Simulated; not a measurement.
# B2Co2Ho, PBE: a self-consistent calculation at fixed positions

Program: an electronic-structure code (development build), plane waves with its own PAW datasets. The cell is a known structure type with other elements put in, then strained and with its atoms displaced. It was generated, and needn't be a real material.

## Input

Lengths are in Å, energies in eV and positions fractional. Keys for the starting density, mixing and convergence are left out.

```yaml
crystal:
  lattice:
    - [-0.028268, 3.587758, 0.017613]
    - [3.548099, -0.028268, 0.006415]
    - [1.751345, 1.756212, -4.719358]
  atoms:
    - { symbol: B, position: [0.401187, 0.405588, 0.231923] }
    - { symbol: B, position: [0.641019, 0.626733, 0.739695] }
    - { symbol: Co, position: [0.735487, 0.25133, 0.516686], spin: 3, spin_axis: [1.0, 0.0, 0.0] }
    - { symbol: Co, position: [0.272289, 0.773225, 0.470436], spin: 3, spin_axis: [-0.5, 0.86602, 0.0] }
    - { symbol: Ho, position: [0.024316, 0.958892, 0.000182], spin: 4, spin_axis: [-0.49999, -0.86603, 0.0] }
kpoints:
  mp_grid: { grid: [5, 5, 4], shift: [0.0, 0.0, 0.0] }
magnetization:
  noncollinear: true
  spin_orbit: false
scf:
  occupations: { method: fermi_dirac, width: 0.0107 }
hamiltonian:
  pseudopotentials: { kind: paw }
  xc: pbe
basis:
  ecutwfc: 420
```

## Result

- Free energy: -21885.1826 eV per cell, -4377.0365 eV per atom (its zero depends on the PAW datasets)
- Energy extrapolated to zero smearing: -21885.1819 eV per cell
- Valence electrons: 61
- k-points at the start of the run: 51
- Spin: spinor wavefunctions
- Total spin moment of the cell: about (-1.9, -3.3, 0.0) μB

Electrons near each atom are the smooth valence density's integral over a sphere (radii in Å: B 1.15, Co 1.39, Ho 1.40). The spheres may overlap, only waves up to 11 Å⁻¹ are summed, and the values aren't ionic charges. The spin moments are the program's own, under a smooth weight round each atom that overlaps its neighbours', so an atom can show some of a neighbour's spin and they needn't add up to the total.

| Atom | Electrons | Spin moment (x, y, z), μB |
|---|---|---|
| B 1 | 2.81 | 0.00, 0.00, 0.00 |
| B 2 | 2.83 | 0.00, 0.00, 0.00 |
| Co 3 | 17.17 | -0.02, -0.03, 0.00 |
| Co 4 | 17.16 | -0.01, -0.02, 0.00 |
| Ho 5 | 18.96 | -1.83, -3.16, 0.00 |

Long-wave Fourier components of the smooth valence density, as its integral over the cell times exp(-iG·r), in electrons:

| h k l | d, Å | Re | Im |
|---|---|---|---|
| 0 0 1 | 4.731 | -12.3 | -1.21 |
| 1 0 0 | 3.365 | 8.90 | -1.83 |
| 1 0 1 | 3.343 | 11.2 | -2.14 |
| 0 1 0 | 3.326 | 13.3 | 3.82 |
| 0 1 1 | 3.318 | 13.9 | 3.65 |
| 1 -1 0 | 2.543 | -9.96 | -6.01 |
| 1 1 1 | 2.503 | -9.06 | 2.31 |
| 1 0 -1 | 2.381 | 17.8 | -2.31 |
| 0 0 2 | 2.366 | 30.1 | 1.34 |
| 0 1 -1 | 2.362 | 7.13 | 3.19 |
| 1 0 2 | 2.357 | 15.9 | -1.44 |
| 0 1 2 | 2.353 | 7.11 | 2.88 |
| 1 -1 -1 | 2.244 | 30.1 | -3.93 |
| 1 -1 1 | 2.236 | 30.4 | -2.25 |

This state isn't known to be the ground state. An open f shell has many self-consistent states, and a run often ends in a higher one.
